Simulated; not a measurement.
# Ag2InLa, PBE: a self-consistent calculation at fixed positions

Program: an electronic-structure code (development build), plane waves with its own PAW datasets. The cell is strained, with displaced atoms. It was generated, and needn't be a real material.

## Input

Lengths are in Å, energies in eV and positions fractional. Keys for the starting density, mixing and convergence are left out.

```yaml
crystal:
  lattice:
    - [-0.011101, 3.479361, 3.547538]
    - [3.53852, -0.01085, 3.547287]
    - [3.583386, 3.523976, -0.055716]
  atoms:
    - { symbol: Ag, position: [0.250609, 0.254537, 0.261478] }
    - { symbol: Ag, position: [0.755093, 0.750472, 0.72426] }
    - { symbol: In, position: [0.999835, 0.009233, 0.998452] }
    - { symbol: La, position: [0.487161, 0.52606, 0.483806] }
kpoints:
  mp_grid: { grid: [5, 5, 4], shift: [0.5, 0.0, 0.5] }
magnetization:
  spin_polarized: false
scf:
  occupations: { method: fermi_dirac }
  lower_state_search: "off"
hamiltonian:
  pseudopotentials: { kind: paw }
  xc: pbe
basis:
  ecutwfc: 420
```

## Result

- Free energy: -27030.4146 eV per cell, -6757.6037 eV per atom (its zero depends on the PAW datasets)
- Energy extrapolated to zero smearing: -27030.3929 eV per cell
- Valence electrons: 62
- k-points at the start of the run: 50
- Spin: not polarised

Electrons near each atom are the smooth valence density's integral over a sphere (radii in Å: Ag 1.40, In 1.40, La 1.40). The spheres may overlap, only waves up to 11 Å⁻¹ are summed, and the values aren't ionic charges.

| Atom | Electrons |
|---|---|
| Ag 1 | 18.13 |
| Ag 2 | 18.13 |
| In 3 | 11.46 |
| La 4 | 8.29 |

Long-wave Fourier components of the smooth valence density, as the integral over the cell of the density times exp(-iG·r), in electrons:

| h k l | d, Å | Re | Im |
|---|---|---|---|
| 0 0 1 | 4.154 | -0.16 | -0.70 |
| 0 1 0 | 4.085 | 3.05 | 0.46 |
| 1 0 0 | 4.085 | 3.81 | -0.49 |
| 1 1 1 | 4.069 | 6.84 | -0.52 |
| 1 1 0 | 3.575 | -14.4 | 0.02 |
| 0 1 1 | 3.566 | -14.1 | -1.56 |
| 1 0 1 | 3.507 | -14.3 | 0.27 |
| 1 0 -1 | 2.545 | 31.0 | -1.48 |
| 0 1 -1 | 2.523 | 30.7 | -2.46 |
| 1 1 2 | 2.512 | 30.1 | 1.27 |
| 1 2 1 | 2.505 | 30.4 | -1.14 |
| 1 -1 0 | 2.489 | 30.3 | 0.96 |
| 2 1 1 | 2.484 | 30.2 | -0.17 |
| 1 1 -1 | 2.172 | 5.58 | -0.17 |

This state isn't known to be the ground state.
